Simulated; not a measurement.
# Ag2Rh2K2, a composed functional: a self-consistent calculation at fixed positions

Program: an electronic-structure code (development build), plane waves with its own PAW datasets. The cell is a known structure type with other elements put in, then strained and with its atoms displaced. It was generated, and needn't be a real material.

## Input

Lengths are in Å, energies in eV and positions fractional. Keys for the starting density, mixing and convergence are left out.

```yaml
crystal:
  lattice:
    - [4.213139, 0.039876, 0.004874]
    - [0.039876, 4.257491, -0.027842]
    - [0.008185, -0.046753, 7.17805]
  atoms:
    - { symbol: Ag, position: [0.015071, 0.005615, 0.983689] }
    - { symbol: Ag, position: [0.465751, 0.509191, 0.982573] }
    - { symbol: Rh, position: [0.973903, 0.492929, 0.216916] }
    - { symbol: Rh, position: [0.521496, 0.022439, 0.789602] }
    - { symbol: K, position: [0.973516, 0.471647, 0.644192] }
    - { symbol: K, position: [0.46987, 0.013872, 0.324707] }
kpoints:
  mp_grid: { grid: [4, 4, 3], shift: [0.5, 0.0, 0.0] }
magnetization:
  spin_polarized: false
scf:
  occupations: { method: fermi_dirac }
  lower_state_search: "off"
hamiltonian:
  pseudopotentials: { kind: paw }
  xc: { exchange: { slater: 0.41, rpw86: 0.59 }, correlation: lda }
basis:
  ecutwfc: 420
```

## Result

- Free energy: -31087.6781 eV per cell, -5181.2797 eV per atom (its zero depends on the PAW datasets)
- Energy extrapolated to zero smearing: -31087.5715 eV per cell
- Valence electrons: 90
- k-points at the start of the run: 24
- Spin: not polarised

Electrons near each atom are the smooth valence density's integral over a sphere (radii in Å: Ag 1.40, Rh 1.40, K 1.40). The spheres may overlap, only waves up to 11 Å⁻¹ are summed, and the values aren't ionic charges.

| Atom | Electrons |
|---|---|
| Ag 1 | 18.31 |
| Ag 2 | 18.30 |
| Rh 3 | 16.19 |
| Rh 4 | 16.35 |
| K 5 | 7.98 |
| K 6 | 7.97 |

Long-wave Fourier components of the smooth valence density, as its integral over the cell times exp(-iG·r), in electrons:

| h k l | d, Å | Re | Im |
|---|---|---|---|
| 0 0 1 | 7.178 | 33.6 | 2.73 |
| 0 1 0 | 4.257 | -0.04 | -3.86 |
| 1 0 0 | 4.213 | 0.27 | -0.86 |
| 0 1 -1 | 3.682 | -0.07 | -13.5 |
| 0 1 1 | 3.640 | 2.88 | 14.8 |
| 1 0 1 | 3.637 | -2.10 | -17.9 |
| 1 0 -1 | 3.629 | -0.27 | 10.6 |
| 0 0 2 | 3.589 | 0.71 | 5.90 |
| 1 1 0 | 3.023 | -5.80 | -1.16 |
| 1 -1 0 | 2.966 | -6.56 | 0.00 |
| 1 1 -1 | 2.793 | 27.9 | -1.69 |
| 1 1 1 | 2.778 | 19.9 | 5.19 |
| 0 1 -2 | 2.762 | -1.10 | -14.5 |
| 1 -1 1 | 2.752 | 20.9 | 5.56 |

This state isn't known to be the ground state.
